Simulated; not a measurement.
# In2Ag, PBE: a self-consistent calculation at fixed positions

Program: an electronic-structure code (development build), plane waves with its own PAW datasets. The cell is a known structure type with other elements put in, then strained and with its atoms displaced. It was generated, and needn't be a real material.

## Input

Lengths are in Å, energies in eV and positions fractional. Keys for the starting density, mixing and convergence are left out.

```yaml
crystal:
  lattice:
    - [3.199597, 0.060765, -0.03703]
    - [0.060765, 3.159421, 0.05145]
    - [-0.076401, 0.106153, 6.632534]
  atoms:
    - { symbol: In, position: [0.567144, 0.48132, 0.294559] }
    - { symbol: In, position: [0.499129, 0.451431, 0.699859] }
    - { symbol: Ag, position: [0.022549, 0.889926, 0.01376] }
kpoints:
  mp_grid: { grid: [6, 6, 3], shift: [0.0, 0.0, 0.5] }
magnetization:
  spin_polarized: false
scf:
  occupations: { method: gaussian, width: 0.026 }
  lower_state_search: "off"
hamiltonian:
  pseudopotentials: { kind: paw }
  xc: pbe
basis:
  ecutwfc: 420
```

## Result

- Free energy: -18785.9953 eV per cell, -6261.9984 eV per atom (its zero depends on the PAW datasets)
- Energy extrapolated to zero smearing: -18785.9952 eV per cell
- Valence electrons: 45
- k-points at the start of the run: 56
- Spin: not polarised

Electrons near each atom are the smooth valence density's integral over a sphere (radii in Å: In 1.40, Ag 1.40). The spheres may overlap, only waves up to 11 Å⁻¹ are summed, and the values aren't ionic charges.

| Atom | Electrons |
|---|---|
| In 1 | 11.54 |
| In 2 | 11.47 |
| Ag 3 | 18.09 |

Long-wave Fourier components of the smooth valence density, as its integral over the cell times exp(-iG·r), in electrons:

| h k l | d, Å | Re | Im |
|---|---|---|---|
| 0 0 1 | 6.628 | 10.6 | -1.61 |
| 0 0 2 | 3.314 | -0.21 | -2.81 |
| 1 0 0 | 3.197 | -2.17 | 1.35 |
| 0 1 0 | 3.156 | -5.27 | 5.07 |
| 1 0 -1 | 2.907 | 13.5 | -0.95 |
| 0 1 1 | 2.887 | 15.5 | 8.25 |
| 1 0 1 | 2.853 | 18.7 | -4.09 |
| 0 1 -1 | 2.814 | 11.4 | 9.00 |
| 1 0 -2 | 2.329 | 20.4 | -2.25 |
| 0 1 2 | 2.324 | 17.3 | 7.11 |
| 1 1 0 | 2.291 | 19.2 | 5.19 |
| 1 0 2 | 2.274 | 16.9 | -4.36 |
| 0 1 -2 | 2.249 | 15.8 | 9.02 |
| 0 0 3 | 2.209 | 17.5 | -2.00 |

This state isn't known to be the ground state.
